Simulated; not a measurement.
# Au2Sr2Bi2, a composed functional: a self-consistent calculation at fixed positions

Program: an electronic-structure code (development build), plane waves with its own PAW datasets. The cell is a known structure type with other elements put in, at an estimated volume. It was generated, and needn't be a real material.

## Input

Lengths are in Å, energies in eV and positions fractional. Keys for the starting density, mixing and convergence are left out.

```yaml
crystal:
  lattice:
    - [2.409593, 4.173537, 0.0]
    - [-2.409593, 4.173537, 0.0]
    - [0.0, 0.0, 8.969958]
  atoms:
    - { symbol: Au, position: [0.0, 0.0, 0.0] }
    - { symbol: Au, position: [0.0, 0.0, 0.5] }
    - { symbol: Sr, position: [0.3333, 0.3334, 0.25] }
    - { symbol: Sr, position: [0.6666, 0.6667, 0.75] }
    - { symbol: Bi, position: [0.3333, 0.3334, 0.75] }
    - { symbol: Bi, position: [0.6666, 0.6667, 0.25] }
kpoints:
  mp_grid: { grid: [3, 3, 1], shift: [0, 0, 0] }
magnetization:
  spin_polarized: false
scf:
  occupations: { method: fermi_dirac }
hamiltonian:
  pseudopotentials: { kind: paw }
  xc: { exchange: pbe, correlation: pbe, exx: { coeff: 0.449 } }
basis:
  ecutwfc: 420
```

## Result

The hybrid ran on the mesh above. Its free energy and density were then corrected to a 4×4×2 mesh, by adding the change that a PBE run showed between the two meshes.

- Free energy: -58189.2312 eV per cell, -9698.2052 eV per atom (its zero depends on the PAW datasets)
- Valence electrons: 88
- k-points at the start of the run: 4
- Spin: not polarised

Electrons near each atom are the smooth valence density's integral over a sphere (radii in Å: Au 1.40, Sr 1.40, Bi 1.40). The spheres may overlap, only waves up to 11 Å⁻¹ are summed, and the values aren't ionic charges.

| Atom | Electrons |
|---|---|
| Au 1 | 17.68 |
| Au 2 | 17.68 |
| Sr 3 | 8.26 |
| Sr 4 | 8.26 |
| Bi 5 | 13.05 |
| Bi 6 | 13.05 |

Long-wave Fourier components of the smooth valence density, as its integral over the cell times exp(-iG·r), in electrons:

| h k l | d, Å | Re | Im |
|---|---|---|---|
| 0 0 2 | 4.485 | -5.13 | 0.00 |
| 0 1 0 | 4.173 | 12.7 | 0.01 |
| 1 0 0 | 4.173 | 12.7 | -0.01 |
| 1 1 0 | 4.173 | 12.6 | 0.00 |
| 0 1 1 | 3.784 | 6.93 | 0.00 |
| 0 1 -1 | 3.784 | -6.93 | 0.00 |
| 1 0 1 | 3.784 | 6.93 | 0.00 |
| 1 0 -1 | 3.784 | -6.93 | 0.00 |
| 1 1 1 | 3.784 | -7.00 | 0.00 |
| 1 1 -1 | 3.784 | 7.00 | 0.00 |
| 0 1 2 | 3.055 | 36.7 | 0.00 |
| 0 1 -2 | 3.055 | 36.7 | 0.00 |
| 1 0 2 | 3.055 | 36.7 | 0.00 |
| 1 0 -2 | 3.055 | 36.7 | 0.00 |

This state isn't known to be the ground state.
